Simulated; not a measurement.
# S4Pt2Rb4, a composed functional: a self-consistent calculation at fixed positions

Program: an electronic-structure code (development build), plane waves with its own PAW datasets. The cell is strained, with displaced atoms. It was generated, and needn't be a real material.

## Input

Lengths are in Å, energies in eV and positions fractional. Keys for the starting density, mixing and convergence are left out.

```yaml
crystal:
  lattice:
    - [0.135869, -0.008837, 7.481165]
    - [4.806006, -3.64602, 1.966844]
    - [4.823568, 3.665249, 1.957946]
  atoms:
    - { symbol: S, position: [0.245624, 0.8123, 0.199773] }
    - { symbol: S, position: [0.739808, 0.73983, 0.221443] }
    - { symbol: S, position: [0.237573, 0.22649, 0.849203] }
    - { symbol: S, position: [0.725331, 0.193485, 0.798945] }
    - { symbol: Pt, position: [0.02194, 0.977889, 0.977843] }
    - { symbol: Pt, position: [0.465111, 0.027324, 0.971398] }
    - { symbol: Rb, position: [0.420835, 0.659566, 0.713436] }
    - { symbol: Rb, position: [0.868832, 0.701961, 0.705913] }
    - { symbol: Rb, position: [0.063179, 0.294148, 0.332616] }
    - { symbol: Rb, position: [0.599178, 0.246004, 0.325122] }
kpoints:
  mp_grid: { grid: [3, 3, 3], shift: [0.5, 0.0, 0.5] }
magnetization:
  spin_polarized: false
scf:
  occupations: { method: gaussian, width: 0.2023 }
  lower_state_search: "off"
hamiltonian:
  pseudopotentials: { kind: paw }
  xc: { exchange: b88, correlation: lda }
basis:
  ecutwfc: 420
```

## Result

- Free energy: -42294.1711 eV per cell, -4229.4171 eV per atom (its zero depends on the PAW datasets)
- Energy extrapolated to zero smearing: -42294.1709 eV per cell
- Valence electrons: 96
- k-points at the start of the run: 14
- Spin: not polarised

Electrons near each atom are the smooth valence density's integral over a sphere (radii in Å: S 1.32, Pt 1.40, Rb 1.40). The spheres may overlap, only waves up to 11 Å⁻¹ are summed, and the values aren't ionic charges.

| Atom | Electrons |
|---|---|
| S 1 | 5.58 |
| S 2 | 5.29 |
| S 3 | 6.05 |
| S 4 | 5.50 |
| Pt 5 | 17.02 |
| Pt 6 | 17.58 |
| Rb 7 | 7.52 |
| Rb 8 | 7.51 |
| Rb 9 | 7.52 |
| Rb 10 | 7.50 |

Long-wave Fourier components of the smooth valence density, as the integral over the cell of the density times exp(-iG·r), in electrons:

| h k l | d, Å | Re | Im |
|---|---|---|---|
| 1 0 0 | 6.877 | -0.97 | -2.28 |
| 0 0 1 | 5.821 | 27.4 | 5.31 |
| 0 1 0 | 5.793 | 27.1 | -1.63 |
| 1 1 0 | 5.078 | -1.25 | -1.78 |
| 1 0 1 | 5.075 | -0.08 | -10.8 |
| 1 1 1 | 4.942 | -2.64 | -0.83 |
| 0 1 1 | 4.778 | 25.9 | 2.37 |
| 1 0 -1 | 4.000 | -0.22 | -4.98 |
| 1 -1 0 | 3.981 | 1.43 | -8.02 |
| 0 1 -1 | 3.656 | 32.5 | -0.76 |
| 2 1 1 | 3.527 | 15.3 | 5.25 |
| 2 0 0 | 3.438 | 16.9 | 0.49 |
| 1 -1 -1 | 3.353 | 1.61 | -12.0 |
| 2 1 0 | 3.332 | 2.37 | -4.70 |

This state isn't known to be the ground state.
